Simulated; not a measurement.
# Hg2Yb, r2SCAN: a self-consistent calculation at fixed positions

Program: an electronic-structure code (development build), plane waves with its own PAW datasets. The cell is strained, with displaced atoms. It was generated, and needn't be a real material.

## Input

Lengths are in Å, energies in eV and positions fractional. Keys for the starting density, mixing and convergence are left out.

```yaml
crystal:
  lattice:
    - [2.372482, 4.218924, -0.090888]
    - [-2.394978, 4.231912, -0.048775]
    - [-0.030398, -0.058203, 3.612971]
  atoms:
    - { symbol: Hg, position: [0.268381, 0.43445, 0.457646] }
    - { symbol: Hg, position: [0.678431, 0.67478, 0.566909] }
    - { symbol: Yb, position: [0.030662, 0.018841, 0.018951] }
kpoints:
  mp_grid: { grid: [4, 4, 5], shift: [0.5, 0.0, 0.0] }
magnetization:
  spin_polarized: false
scf:
  occupations: { method: fermi_dirac }
  lower_state_search: "off"
hamiltonian:
  pseudopotentials: { kind: paw }
  xc: r2scan
basis:
  ecutwfc: 500
```

## Result

- Free energy: -41462.5222 eV per cell, -13820.8407 eV per atom (its zero depends on the PAW datasets)
- Energy extrapolated to zero smearing: -41462.4692 eV per cell
- Valence electrons: 64
- k-points at the start of the run: 40
- Spin: not polarised

Electrons near each atom are the smooth valence density's integral over a sphere (radii in Å: Hg 1.40, Yb 1.40). The spheres may overlap, only waves up to 11 Å⁻¹ are summed, and the values aren't ionic charges.

| Atom | Electrons |
|---|---|
| Hg 1 | 18.80 |
| Hg 2 | 18.78 |
| Yb 3 | 22.00 |

Long-wave Fourier components of the smooth valence density, as the integral over the cell of the density times exp(-iG·r), in electrons:

| h k l | d, Å | Re | Im |
|---|---|---|---|
| 1 1 0 | 4.224 | 4.39 | -3.43 |
| 0 1 0 | 4.162 | -2.16 | 5.34 |
| 1 0 0 | 4.141 | 10.3 | -5.13 |
| 0 0 1 | 3.611 | -8.95 | -0.07 |
| 1 1 -1 | 2.790 | 18.4 | -3.28 |
| 1 0 -1 | 2.765 | 28.8 | 2.16 |
| 0 1 -1 | 2.729 | 35.8 | -5.53 |
| 0 1 1 | 2.726 | 24.5 | -7.90 |
| 1 1 1 | 2.701 | 30.0 | -10.6 |
| 1 0 1 | 2.681 | 13.2 | -4.83 |
| 1 2 0 | 2.431 | 29.4 | -15.3 |
| 2 1 0 | 2.418 | 32.1 | -7.05 |
| 1 -1 0 | 2.383 | 28.8 | 7.23 |
| 2 2 0 | 2.112 | 1.05 | -3.98 |

This state isn't known to be the ground state.
